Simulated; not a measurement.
# SF2, LC-ωPBE: a self-consistent calculation at fixed positions

Program: an electronic-structure code (development build), plane waves with its own PAW datasets. The system is an isolated atom, molecule or cluster in a periodic box.

## Input

Lengths are in Å, energies in eV and positions fractional. Keys for the starting density, mixing and convergence are left out.

```yaml
crystal:
  lattice:
    - [10.09847, 0.0, 0.0]
    - [0.0, 10.09847, 0.0]
    - [0.0, 0.0, 10.09847]
  atoms:
    - { symbol: S, position: [0.5, 0.5, 0.5], spin: 1.0 }
    - { symbol: F, position: [0.634268607, 0.5, 0.593146231] }
    - { symbol: F, position: [0.365731393, 0.5, 0.593146231] }
kpoints:
  mp_grid: { grid: [1, 1, 1], shift: [0, 0, 0] }
magnetization:
  spin_polarized: true
scf:
  occupations: { method: fermi_dirac }
hamiltonian:
  pseudopotentials: { kind: paw }
  xc: lc_wpbe
basis:
  ecutwfc: 420
total_charge: -1
```

## Result

- Free energy: -2520.8959 eV per cell, -840.2986 eV per atom (its zero depends on the PAW datasets)
- Energy extrapolated to zero smearing: -2520.8959 eV per cell
- Valence electrons: 21
- k-points at the start of the run: 1
- Spin: collinear
- Total spin moment of the cell: about 1.0 μB

Electrons near each atom are the smooth valence density's integral over a sphere (radii in Å: S 1.32, F 0.96). The spheres may overlap, only waves up to 11 Å⁻¹ are summed, and the values aren't ionic charges. The spin moments are the program's own, from other spheres that don't overlap.

| Atom | Electrons | Spin moment, μB |
|---|---|---|
| S 1 | 6.27 | 0.17 |
| F 2 | 6.79 | 0.11 |
| F 3 | 6.79 | 0.11 |

Long-wave Fourier components of the smooth valence density, as its integral over the cell times exp(-iG·r), in electrons:

| h k l | d, Å | Re | Im |
|---|---|---|---|
| 0 0 1 | 10.098 | -17.6 | 7.80 |
| 0 1 0 | 10.098 | -19.9 | 0.00 |
| 1 0 0 | 10.098 | -15.2 | 0.00 |
| 0 1 1 | 7.141 | 16.7 | -7.57 |
| 0 1 -1 | 7.141 | 16.7 | 7.57 |
| 1 0 1 | 7.141 | 12.9 | -4.94 |
| 1 0 -1 | 7.141 | 12.9 | 4.94 |
| 1 1 0 | 7.141 | 14.4 | 0.00 |
| 1 -1 0 | 7.141 | 14.4 | 0.00 |
| 1 1 1 | 5.830 | -12.2 | 4.82 |
| 1 1 -1 | 5.830 | -12.2 | -4.82 |
| 1 -1 1 | 5.830 | -12.2 | 4.82 |
| 1 -1 -1 | 5.830 | -12.2 | -4.82 |
| 0 0 2 | 5.049 | 9.46 | -12.0 |

This state isn't known to be the ground state.
